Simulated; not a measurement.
# K2Pd2As2, a composed functional: a self-consistent calculation at fixed positions

Program: an electronic-structure code (development build), plane waves with its own PAW datasets. The cell is a known structure type with other elements put in, then strained and with its atoms displaced. It was generated, and needn't be a real material.

## Input

Lengths are in Å, energies in eV and positions fractional. Keys for the starting density, mixing and convergence are left out.

```yaml
crystal:
  lattice:
    - [4.26076, 0.171465, 0.069094]
    - [-1.981887, 3.527168, -0.077665]
    - [0.167166, -0.120458, 10.473172]
  atoms:
    - { symbol: K, position: [0.992605, 0.998186, 0.007784] }
    - { symbol: K, position: [0.000533, 0.000171, 0.503695] }
    - { symbol: Pd, position: [0.312951, 0.647048, 0.753447], spin: 1.0 }
    - { symbol: Pd, position: [0.663216, 0.308513, 0.254738], spin: 1.0 }
    - { symbol: As, position: [0.348542, 0.656175, 0.250327] }
    - { symbol: As, position: [0.6675, 0.347961, 0.758178] }
kpoints:
  mp_grid: { grid: [5, 5, 2], shift: [0, 0, 0] }
magnetization:
  spin_polarized: true
scf:
  occupations: { method: fermi_dirac, width: 0.0167 }
hamiltonian:
  pseudopotentials: { kind: paw }
  xc: { exchange: pbe, correlation: pbe, exx: { coeff: 0.072 } }
basis:
  ecutwfc: 420
```

## Result

- Free energy: -26737.7244 eV per cell, -4456.2874 eV per atom (its zero depends on the PAW datasets)
- Energy extrapolated to zero smearing: -26737.7244 eV per cell
- Valence electrons: 84
- k-points at the start of the run: 26
- Spin: collinear
- Total spin moment of the cell: about 0.1 μB

Electrons near each atom are the smooth valence density's integral over a sphere (radii in Å: K 1.40, Pd 1.40, As 1.40). The spheres may overlap, only waves up to 11 Å⁻¹ are summed, and the values aren't ionic charges. The spin moments are the program's own, from other spheres that don't overlap.

| Atom | Electrons | Spin moment, μB |
|---|---|---|
| K 1 | 7.84 | 0.00 |
| K 2 | 7.84 | 0.00 |
| Pd 3 | 17.37 | -0.01 |
| Pd 4 | 17.39 | 0.06 |
| As 5 | 14.19 | 0.04 |
| As 6 | 14.15 | -0.01 |

Long-wave Fourier components of the smooth valence density, as its integral over the cell times exp(-iG·r), in electrons:

| h k l | d, Å | Re | Im |
|---|---|---|---|
| 0 0 1 | 10.467 | 0.57 | -0.23 |
| 0 0 2 | 5.233 | -42.6 | 1.95 |
| 1 0 0 | 3.798 | -12.6 | -0.07 |
| 0 1 0 | 3.603 | -13.7 | -1.56 |
| 1 0 1 | 3.590 | 4.48 | 2.78 |
| 1 0 -1 | 3.551 | -4.82 | -2.35 |
| 1 -1 0 | 3.535 | -11.6 | 1.45 |
| 0 0 3 | 3.489 | -1.34 | -0.29 |
| 0 1 -1 | 3.434 | 3.90 | 3.70 |
| 1 -1 1 | 3.391 | -1.30 | 0.70 |
| 0 1 1 | 3.381 | -4.52 | -3.32 |
| 1 -1 -1 | 3.309 | 0.94 | -0.25 |
| 1 0 2 | 3.099 | 31.1 | -1.31 |
| 1 0 -2 | 3.050 | 32.7 | 2.39 |

This state isn't known to be the ground state.
